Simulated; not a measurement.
# Ba, a composed functional: a self-consistent calculation at fixed positions

Program: an electronic-structure code (development build), plane waves with its own PAW datasets. The system is an isolated atom, molecule or cluster in a periodic box.

## Input

Lengths are in Å, energies in eV and positions fractional. Keys for the starting density, mixing and convergence are left out.

```yaml
crystal:
  lattice:
    - [9.320011, 0.0, 0.0]
    - [0.0, 11.255829, 0.0]
    - [0.0, 0.0, 10.805798]
  atoms:
    - { symbol: Ba, position: [0.052055, 0.123165, 0.163124] }
kpoints:
  mp_grid: { grid: [1, 1, 1], shift: [0.0, 0.0, 0.0] }
magnetization:
  spin_polarized: false
scf:
  occupations: { method: fermi_dirac }
  lower_state_search: "off"
hamiltonian:
  pseudopotentials: { kind: paw }
  xc: { exchange: b88, correlation: none }
basis:
  ecutwfc: 420
```

## Result

- Free energy: -5890.0028 eV per cell, -5890.0028 eV per atom (its zero depends on the PAW datasets)
- Energy extrapolated to zero smearing: -5889.9991 eV per cell
- Valence electrons: 10
- k-points at the start of the run: 1
- Spin: not polarised

Electrons near each atom are the smooth valence density's integral over a sphere (radii in Å: Ba 1.40). The spheres may overlap, only waves up to 11 Å⁻¹ are summed, and the values aren't ionic charges.

| Atom | Electrons |
|---|---|
| Ba 1 | 7.16 |

Long-wave Fourier components of the smooth valence density, as its integral over the cell times exp(-iG·r), in electrons:

| h k l | d, Å | Re | Im |
|---|---|---|---|
| 0 1 0 | 11.256 | 6.35 | -6.20 |
| 0 0 1 | 10.806 | 4.56 | -7.52 |
| 1 0 0 | 9.320 | 7.96 | -2.70 |
| 0 1 1 | 7.795 | -1.79 | -7.73 |
| 0 1 -1 | 7.795 | 7.68 | 1.97 |
| 1 1 0 | 7.179 | 3.45 | -6.80 |
| 1 -1 0 | 7.179 | 6.87 | 3.29 |
| 1 0 1 | 7.058 | 1.64 | -7.38 |
| 1 0 -1 | 7.058 | 5.80 | 4.86 |
| 1 1 1 | 5.979 | -3.65 | -5.89 |
| 1 1 -1 | 5.979 | 6.91 | -0.53 |
| 1 -1 1 | 5.979 | 5.80 | -3.79 |
| 1 -1 -1 | 5.979 | 0.69 | 6.90 |
| 0 2 0 | 5.628 | 0.15 | -6.71 |

This state isn't known to be the ground state.
